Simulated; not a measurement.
# Sn2Ir2, LDA with spin-orbit coupling: a self-consistent calculation at fixed positions

Program: an electronic-structure code (development build), plane waves with its own PAW datasets. The cell matches entry 1522618 of the Crystallography Open Database, at 0.973 times its volume per atom.

## Input

Lengths are in Å, energies in eV and positions fractional. Keys for the starting density, mixing and convergence are left out.

```yaml
crystal:
  lattice:
    - [1.971647, 3.414992, 0.0]
    - [-1.971647, 3.414992, 0.0]
    - [0.0, 0.0, 5.50476]
  atoms:
    - { symbol: Sn, position: [0.3333, 0.3334, 0.25] }
    - { symbol: Sn, position: [0.6666, 0.6667, 0.75] }
    - { symbol: Ir, position: [0.0, 0.0, 0.0], spin: 1, spin_axis: [0.0, 0.0, 1.0] }
    - { symbol: Ir, position: [0.0, 0.0, 0.5], spin: 1, spin_axis: [0.0, 0.0, 1.0] }
kpoints:
  mp_grid: { grid: [5, 5, 3], shift: [0.0, 0.0, 0.0] }
magnetization:
  noncollinear: true
  spin_orbit: true
scf:
  occupations: { method: fermi_dirac, width: 0.0157 }
hamiltonian:
  pseudopotentials: { kind: paw_fr }
  xc: lda
basis:
  ecutwfc: 420
```

## Result

- Free energy: -35151.8791 eV per cell, -8787.9698 eV per atom (its zero depends on the PAW datasets)
- Energy extrapolated to zero smearing: -35151.8760 eV per cell
- Valence electrons: 62
- k-points at the start of the run: 30
- Spin: spinor wavefunctions, with every site's spin moment under 0.01 μB

Electrons near each atom are the smooth valence density's integral over a sphere (radii in Å: Sn 1.40, Ir 1.40). The spheres may overlap, only waves up to 11 Å⁻¹ are summed, and the values aren't ionic charges.

| Atom | Electrons |
|---|---|
| Sn 1 | 12.57 |
| Sn 2 | 12.57 |
| Ir 3 | 16.22 |
| Ir 4 | 16.22 |

Long-wave Fourier components of the smooth valence density, as its integral over the cell times exp(-iG·r), in electrons:

| h k l | d, Å | Re | Im |
|---|---|---|---|
| 0 1 0 | 3.415 | 13.3 | 0.00 |
| 1 0 0 | 3.415 | 13.3 | 0.00 |
| 1 1 0 | 3.415 | 13.3 | 0.00 |
| 0 1 1 | 2.902 | -13.6 | 0.00 |
| 0 1 -1 | 2.902 | 13.6 | 0.00 |
| 1 0 1 | 2.902 | -13.6 | 0.00 |
| 1 0 -1 | 2.902 | 13.6 | 0.00 |
| 1 1 1 | 2.902 | 13.7 | 0.00 |
| 1 1 -1 | 2.902 | -13.7 | 0.00 |
| 0 0 2 | 2.752 | 3.16 | 0.00 |
| 0 1 2 | 2.143 | 18.5 | 0.00 |
| 0 1 -2 | 2.143 | 18.5 | 0.00 |
| 1 0 2 | 2.143 | 18.5 | 0.00 |
| 1 0 -2 | 2.143 | 18.5 | 0.00 |

This state isn't known to be the ground state.
